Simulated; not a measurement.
# Ta4V2Se10, LDA: a self-consistent calculation at fixed positions

Program: an electronic-structure code (development build), plane waves with its own PAW datasets. The cell is a known structure type with other elements put in, at an estimated volume. It was generated, and needn't be a real material.

## Input

Lengths are in Å, energies in eV and positions fractional. Keys for the starting density, mixing and convergence are left out.

```yaml
crystal:
  lattice:
    - [3.4240342, 0.0, 0.0]
    - [0.0, 5.82693497, 0.0]
    - [-0.14294835, 0.0, 15.45282507]
  atoms:
    - { symbol: Ta, position: [0.7559, 0.5182, 0.88681] }
    - { symbol: Ta, position: [0.7441, 0.5182, 0.61319] }
    - { symbol: Ta, position: [0.2441, 0.4818, 0.11319] }
    - { symbol: Ta, position: [0.2559, 0.4818, 0.38681] }
    - { symbol: V, position: [0.25, 0.533, 0.75] }
    - { symbol: V, position: [0.75, 0.467, 0.25] }
    - { symbol: Se, position: [0.2441, 0.257, 0.96328] }
    - { symbol: Se, position: [0.2559, 0.257, 0.53672] }
    - { symbol: Se, position: [0.7559, 0.743, 0.03672] }
    - { symbol: Se, position: [0.7441, 0.743, 0.46328] }
    - { symbol: Se, position: [0.2465, 0.818, 0.85148] }
    - { symbol: Se, position: [0.2535, 0.818, 0.64852] }
    - { symbol: Se, position: [0.7535, 0.182, 0.14852] }
    - { symbol: Se, position: [0.7465, 0.182, 0.35148] }
    - { symbol: Se, position: [0.75, 0.259, 0.75] }
    - { symbol: Se, position: [0.25, 0.741, 0.25] }
kpoints:
  mp_grid: { grid: [5, 3, 2], shift: [0.5, 0.0, 0.0] }
magnetization:
  spin_polarized: false
scf:
  occupations: { method: fermi_dirac }
  lower_state_search: "off"
hamiltonian:
  pseudopotentials: { kind: paw }
  xc: lda
basis:
  ecutwfc: 420
```

## Result

- Free energy: -98294.4182 eV per cell, -6143.4011 eV per atom (its zero depends on the PAW datasets)
- Energy extrapolated to zero smearing: -98294.2397 eV per cell
- Valence electrons: 238
- k-points at the start of the run: 12
- Spin: not polarised

Electrons near each atom are the smooth valence density's integral over a sphere (radii in Å: Ta 1.40, V 1.40, Se 1.40). The spheres may overlap, only waves up to 11 Å⁻¹ are summed, and the values aren't ionic charges.

| Atom | Electrons |
|---|---|
| Ta 1 | 11.49 |
| Ta 2 | 11.49 |
| Ta 3 | 11.49 |
| Ta 4 | 11.49 |
| V 5 | 13.06 |
| V 6 | 13.06 |
| Se 7 | 15.16 |
| Se 8 | 15.16 |
| Se 9 | 15.16 |
| Se 10 | 15.16 |
| Se 11 | 15.33 |
| Se 12 | 15.33 |
| Se 13 | 15.33 |
| Se 14 | 15.33 |
| Se 15 | 15.33 |
| Se 16 | 15.33 |

Long-wave Fourier components of the smooth valence density, as its integral over the cell times exp(-iG·r), in electrons:

| h k l | d, Å | Re | Im |
|---|---|---|---|
| 0 0 2 | 7.726 | -10.9 | 0.00 |
| 0 1 0 | 5.827 | -44.8 | 0.00 |
| 0 1 1 | 5.452 | -7.95 | 0.00 |
| 0 1 -1 | 5.452 | 7.95 | 0.00 |
| 0 1 2 | 4.652 | 8.24 | 0.00 |
| 0 1 -2 | 4.652 | 8.24 | 0.00 |
| 0 0 4 | 3.863 | 1.15 | 0.00 |
| 0 1 3 | 3.859 | -7.45 | 0.00 |
| 0 1 -3 | 3.859 | 7.45 | 0.00 |
| 1 0 -1 | 3.349 | -20.5 | 0.00 |
| 1 0 1 | 3.336 | 26.7 | 0.00 |
| 0 1 4 | 3.220 | -8.40 | 0.00 |
| 0 1 -4 | 3.220 | -8.40 | 0.00 |
| 1 1 0 | 2.952 | 18.1 | 0.00 |

This state isn't known to be the ground state.
